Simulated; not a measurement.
# Ge2Cd2Ba, PBE: a self-consistent calculation at fixed positions

Program: an electronic-structure code (development build), plane waves with its own PAW datasets. The cell is strained, with displaced atoms. It was generated, and needn't be a real material.

## Input

Lengths are in Å, energies in eV and positions fractional. Keys for the starting density, mixing and convergence are left out.

```yaml
crystal:
  lattice:
    - [-1.0e-06, 4.751095, -3.0e-06]
    - [4.751582, -1.0e-06, 0.000177]
    - [2.375575, 2.375551, -5.809734]
  atoms:
    - { symbol: Ge, position: [0.391371, 0.398487, 0.234307] }
    - { symbol: Ge, position: [0.600716, 0.583243, 0.825541] }
    - { symbol: Cd, position: [0.758214, 0.252436, 0.4655] }
    - { symbol: Cd, position: [0.253398, 0.776646, 0.491454] }
    - { symbol: Ba, position: [0.01912, 0.99518, 0.995046] }
kpoints:
  mp_grid: { grid: [4, 4, 3], shift: [0.5, 0.5, 0.5] }
magnetization:
  spin_polarized: false
scf:
  occupations: { method: fermi_dirac }
  lower_state_search: "off"
hamiltonian:
  pseudopotentials: { kind: paw }
  xc: pbe
basis:
  ecutwfc: 420
```

## Result

- Free energy: -31049.8931 eV per cell, -6209.9786 eV per atom (its zero depends on the PAW datasets)
- Energy extrapolated to zero smearing: -31049.8609 eV per cell
- Valence electrons: 78
- k-points at the start of the run: 24
- Spin: not polarised

Electrons near each atom are the smooth valence density's integral over a sphere (radii in Å: Ge 1.40, Cd 1.40, Ba 1.40). The spheres may overlap, only waves up to 11 Å⁻¹ are summed, and the values aren't ionic charges.

| Atom | Electrons |
|---|---|
| Ge 1 | 13.05 |
| Ge 2 | 12.91 |
| Cd 3 | 18.74 |
| Cd 4 | 18.71 |
| Ba 5 | 7.41 |

Long-wave Fourier components of the smooth valence density, as its integral over the cell times exp(-iG·r), in electrons:

| h k l | d, Å | Re | Im |
|---|---|---|---|
| 0 0 1 | 5.810 | -20.9 | -5.78 |
| 0 1 0 | 4.398 | -11.1 | -1.14 |
| 0 1 1 | 4.398 | -16.9 | 2.41 |
| 1 0 1 | 4.398 | -10.6 | 2.74 |
| 1 0 0 | 4.398 | -12.1 | -1.16 |
| 1 -1 0 | 3.360 | -4.23 | -2.86 |
| 1 1 1 | 3.360 | -4.10 | -2.62 |
| 0 1 -1 | 3.002 | 9.04 | 1.34 |
| 0 1 2 | 3.002 | 17.2 | -1.01 |
| 1 0 2 | 3.002 | 5.65 | -3.36 |
| 1 0 -1 | 3.002 | 7.72 | 1.43 |
| 1 -1 1 | 2.909 | 35.6 | 3.10 |
| 1 1 0 | 2.909 | 35.5 | -3.11 |
| 1 1 2 | 2.908 | 32.9 | 2.24 |

This state isn't known to be the ground state.
